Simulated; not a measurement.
# Er2N2, PBE: a self-consistent calculation at fixed positions

Program: an electronic-structure code (development build), plane waves with its own PAW datasets. The cell is a slab in vacuum. It was generated, and needn't be a real material.

## Input

Lengths are in Å, energies in eV and positions fractional. Keys for the starting density, mixing and convergence are left out.

```yaml
crystal:
  lattice:
    - [3.355218, 0.0, 0.0]
    - [1.632799, 2.908762, 0.0]
    - [0.0, 0.0, 21.35578992]
  atoms:
    - { symbol: Er, position: [0.216998, 0.300844, 0.47089095] }
    - { symbol: Er, position: [0.566164, 0.63212, 0.60198148] }
    - { symbol: "N", position: [0.589376, 0.579571, 0.39801853] }
    - { symbol: "N", position: [0.877071, 0.902387, 0.52828037] }
kpoints:
  mp_grid: { grid: [6, 6, 1], shift: [0.5, 0.0, 0.0] }
magnetization:
  spin_polarized: false
scf:
  occupations: { method: fermi_dirac }
  lower_state_search: "off"
hamiltonian:
  pseudopotentials: { kind: paw }
  xc: pbe
efield:
  axis: 3
  dipole_correction: true
  amplitude: -0.054
basis:
  ecutwfc: 420
```

## Result

- Free energy: -24939.8037 eV per cell, -6234.9509 eV per atom (its zero depends on the PAW datasets)
- Energy extrapolated to zero smearing: -24939.3324 eV per cell
- Valence electrons: 54
- k-points at the start of the run: 18
- Spin: not polarised

Electrons near each atom are the smooth valence density's integral over a sphere (radii in Å: Er 1.40, N 1.02). The spheres may overlap, only waves up to 11 Å⁻¹ are summed, and the values aren't ionic charges.

| Atom | Electrons |
|---|---|
| Er 1 | 20.25 |
| Er 2 | 20.12 |
| N 3 | 4.34 |
| N 4 | 4.86 |

Long-wave Fourier components of the smooth valence density, as its integral over the cell times exp(-iG·r), in electrons:

| h k l | d, Å | Re | Im |
|---|---|---|---|
| 0 0 1 | 21.356 | -47.7 | 6.91 |
| 0 0 2 | 10.678 | 31.6 | -9.66 |
| 0 0 3 | 7.119 | -12.7 | 6.44 |
| 0 0 4 | 5.339 | -1.99 | 1.58 |
| 0 0 5 | 4.271 | 8.19 | -11.2 |
| 0 0 6 | 3.559 | -5.96 | 18.8 |
| 0 0 7 | 3.051 | -1.22 | -21.9 |
| 1 0 0 | 2.926 | -10.4 | -4.07 |
| 0 1 0 | 2.909 | -14.1 | 0.54 |
| 1 0 1 | 2.899 | 2.00 | -0.94 |
| 1 0 -1 | 2.899 | 12.7 | 11.6 |
| 1 1 0 | 2.887 | -7.36 | -11.3 |
| 0 1 1 | 2.882 | 3.47 | -1.12 |
| 0 1 -1 | 2.882 | 19.7 | 4.40 |

This state isn't known to be the ground state.
